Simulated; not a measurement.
# F6Rb2Tb, r2SCAN: a self-consistent calculation at fixed positions

Program: an electronic-structure code (development build), plane waves with its own PAW datasets. The cell is a known structure type with other elements put in, at an estimated volume. It was generated, and needn't be a real material.

## Input

Lengths are in Å, energies in eV and positions fractional. Keys for the starting density, mixing and convergence are left out.

```yaml
crystal:
  lattice:
    - [3.45651146, 5.98684944, 0.0]
    - [-3.45651146, 5.98684944, 0.0]
    - [0.0, 0.0, 3.8652373]
  atoms:
    - { symbol: F, position: [0.22, 0.78, 0.5] }
    - { symbol: F, position: [0.78, 0.0, 0.5] }
    - { symbol: F, position: [0.0, 0.22, 0.5] }
    - { symbol: Rb, position: [0.3333, 0.3334, 0.5] }
    - { symbol: Rb, position: [0.6667, 0.6666, 0.5] }
    - { symbol: F, position: [0.64, 0.36, 0.0] }
    - { symbol: F, position: [0.36, 0.0, 0.0] }
    - { symbol: F, position: [0.0, 0.64, 0.0] }
    - { symbol: Tb, position: [0.0, 0.0, 0.0] }
kpoints:
  mp_grid: { grid: [3, 3, 5], shift: [0.0, 0.0, 0.5] }
magnetization:
  spin_polarized: false
scf:
  occupations: { method: fermi_dirac }
  lower_state_search: standard
hamiltonian:
  pseudopotentials: { kind: paw }
  xc: r2scan
basis:
  ecutwfc: 500
```

## Result

- Free energy: -21376.8890 eV per cell, -2375.2099 eV per atom (its zero depends on the PAW datasets)
- Energy extrapolated to zero smearing: -21376.7210 eV per cell
- Valence electrons: 79
- k-points at the start of the run: 23 (the crystal's symmetry wasn't imposed)
- Spin: not polarised

Electrons near each atom are the smooth valence density's integral over a sphere (radii in Å: F 0.96, Rb 1.40, Tb 1.40). The spheres may overlap, only waves up to 11 Å⁻¹ are summed, and the values aren't ionic charges.

| Atom | Electrons |
|---|---|
| F 1 | 6.68 |
| F 2 | 6.68 |
| F 3 | 6.68 |
| Rb 4 | 7.47 |
| Rb 5 | 7.47 |
| F 6 | 6.63 |
| F 7 | 6.63 |
| F 8 | 6.63 |
| Tb 9 | 16.38 |

Long-wave Fourier components of the smooth valence density, as the integral over the cell of the density times exp(-iG·r), in electrons:

| h k l | d, Å | Re | Im |
|---|---|---|---|
| 0 1 0 | 5.987 | 16.2 | 0.00 |
| 1 0 0 | 5.987 | 16.2 | 0.00 |
| 1 1 0 | 5.987 | 16.2 | 0.00 |
| 0 0 1 | 3.865 | 2.37 | 0.02 |
| 1 -1 0 | 3.457 | 10.5 | -5.54 |
| 1 2 0 | 3.457 | 10.5 | -5.54 |
| 2 1 0 | 3.457 | 10.5 | 5.54 |
| 0 1 1 | 3.247 | 7.20 | 0.02 |
| 0 1 -1 | 3.247 | 7.20 | -0.02 |
| 1 0 1 | 3.247 | 7.19 | 0.02 |
| 1 0 -1 | 3.247 | 7.19 | -0.02 |
| 1 1 1 | 3.247 | 7.19 | 0.02 |
| 1 1 -1 | 3.247 | 7.19 | -0.02 |
| 0 2 0 | 2.993 | 5.96 | 0.00 |

This state isn't known to be the ground state. Spin polarisation was switched off, and a magnetic state may lie much lower.
